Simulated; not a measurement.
# B3LiEu, PBE: a self-consistent calculation at fixed positions

Program: an electronic-structure code (development build), plane waves with its own PAW datasets. The cell is a known structure type with other elements put in, then strained and with its atoms displaced. It was generated, and needn't be a real material.

## Input

Lengths are in Å, energies in eV and positions fractional. Keys for the starting density, mixing and convergence are left out.

```yaml
crystal:
  lattice:
    - [3.821756, 0.03981, 0.05648]
    - [0.03981, 3.852389, -0.001772]
    - [0.05648, -0.001772, 3.847288]
  atoms:
    - { symbol: B, position: [0.502809, 0.990415, 0.04128] }
    - { symbol: B, position: [0.987795, 0.508012, 0.015599] }
    - { symbol: B, position: [0.958397, 0.013628, 0.502693] }
    - { symbol: Li, position: [0.035065, 0.007287, 0.974517] }
    - { symbol: Eu, position: [0.506498, 0.515283, 0.533137] }
kpoints:
  mp_grid: { grid: [5, 5, 5], shift: [0.0, 0.0, 0.0] }
magnetization:
  spin_polarized: false
scf:
  occupations: { method: fermi_dirac, width: 0.0165 }
  lower_state_search: "off"
hamiltonian:
  pseudopotentials: { kind: paw }
  xc: pbe
basis:
  ecutwfc: 420
```

## Result

- Free energy: -9427.7858 eV per cell, -1885.5572 eV per atom (its zero depends on the PAW datasets)
- Energy extrapolated to zero smearing: -9427.7788 eV per cell
- Valence electrons: 29
- k-points at the start of the run: 63
- Spin: not polarised

Electrons near each atom are the smooth valence density's integral over a sphere (radii in Å: B 1.15, Li 1.40, Eu 1.40). The spheres may overlap, only waves up to 11 Å⁻¹ are summed, and the values aren't ionic charges.

| Atom | Electrons |
|---|---|
| B 1 | 2.44 |
| B 2 | 2.43 |
| B 3 | 2.45 |
| Li 4 | 4.61 |
| Eu 5 | 14.95 |

Long-wave Fourier components of the smooth valence density, as its integral over the cell times exp(-iG·r), in electrons:

| h k l | d, Å | Re | Im |
|---|---|---|---|
| 0 1 0 | 3.852 | -7.60 | 1.07 |
| 0 0 1 | 3.846 | -7.49 | 2.21 |
| 1 0 0 | 3.820 | -7.72 | 0.61 |
| 1 0 1 | 2.751 | 9.28 | -2.28 |
| 1 1 0 | 2.741 | 9.30 | -1.59 |
| 0 1 -1 | 2.724 | 9.25 | 0.95 |
| 0 1 1 | 2.720 | 8.98 | -2.31 |
| 1 -1 0 | 2.684 | 9.17 | 0.45 |
| 1 0 -1 | 2.671 | 9.03 | 0.32 |
| 1 1 1 | 2.254 | -6.80 | 2.20 |
| 1 -1 1 | 2.224 | -6.87 | 0.97 |
| 1 1 -1 | 2.211 | -6.99 | -1.55 |
| 1 -1 -1 | 2.179 | -6.49 | -2.68 |
| 0 2 0 | 1.926 | 7.75 | -1.21 |

This state isn't known to be the ground state.
